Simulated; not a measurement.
# BaZn2Li2Ge2, PBE: a self-consistent calculation at fixed positions

Program: an electronic-structure code (development build), plane waves with its own PAW datasets. The cell is a known structure type with other elements put in, then strained and with its atoms displaced. It was generated, and needn't be a real material.

## Input

Lengths are in Å, energies in eV and positions fractional. Keys for the starting density, mixing and convergence are left out.

```yaml
crystal:
  lattice:
    - [4.629231, -0.010131, 0.013739]
    - [-2.323389, 3.946605, 0.000779]
    - [0.031834, -2.610985, 8.852916]
  atoms:
    - { symbol: Ba, position: [0.973651, 0.97094, 0.962321] }
    - { symbol: Zn, position: [0.872917, 0.735674, 0.625385] }
    - { symbol: Zn, position: [0.140441, 0.223603, 0.399224] }
    - { symbol: Li, position: [0.462322, 0.922309, 0.279219] }
    - { symbol: Li, position: [0.466508, 0.081194, 0.712346] }
    - { symbol: Ge, position: [0.703712, 0.465686, 0.280112] }
    - { symbol: Ge, position: [0.261784, 0.433173, 0.702904] }
kpoints:
  mp_grid: { grid: [5, 5, 2], shift: [0.0, 0.0, 0.5] }
magnetization:
  spin_polarized: false
scf:
  occupations: { method: fermi_dirac }
  lower_state_search: "off"
hamiltonian:
  pseudopotentials: { kind: paw }
  xc: pbe
basis:
  ecutwfc: 420
```

## Result

- Free energy: -21587.7698 eV per cell, -3083.9671 eV per atom (its zero depends on the PAW datasets)
- Energy extrapolated to zero smearing: -21587.7339 eV per cell
- Valence electrons: 68
- k-points at the start of the run: 25
- Spin: not polarised

Electrons near each atom are the smooth valence density's integral over a sphere (radii in Å: Ba 1.40, Zn 1.40, Li 1.40, Ge 1.40). The spheres may overlap, only waves up to 11 Å⁻¹ are summed, and the values aren't ionic charges.

| Atom | Electrons |
|---|---|
| Ba 1 | 7.37 |
| Zn 2 | 11.16 |
| Zn 3 | 11.06 |
| Li 4 | 2.93 |
| Li 5 | 2.96 |
| Ge 6 | 12.80 |
| Ge 7 | 12.94 |

Long-wave Fourier components of the smooth valence density, as its integral over the cell times exp(-iG·r), in electrons:

| h k l | d, Å | Re | Im |
|---|---|---|---|
| 0 0 1 | 8.858 | -16.5 | 2.96 |
| 0 0 2 | 4.429 | -16.7 | -0.21 |
| 1 -1 0 | 3.953 | 22.2 | -4.80 |
| 1 0 0 | 3.944 | 9.62 | -1.10 |
| 0 1 -1 | 3.897 | 17.0 | 3.12 |
| 1 -1 1 | 3.833 | -17.3 | 6.02 |
| 1 0 -1 | 3.809 | -14.6 | -1.28 |
| 0 1 0 | 3.783 | -11.5 | -5.90 |
| 1 0 1 | 3.427 | 7.54 | 7.37 |
| 1 -1 -1 | 3.422 | 2.53 | -4.36 |
| 0 1 -2 | 3.384 | 3.48 | -1.92 |
| 1 -1 2 | 3.201 | 1.00 | 4.85 |
| 1 0 -2 | 3.177 | 8.29 | -1.73 |
| 0 1 1 | 3.172 | -1.14 | 3.31 |

This state isn't known to be the ground state.
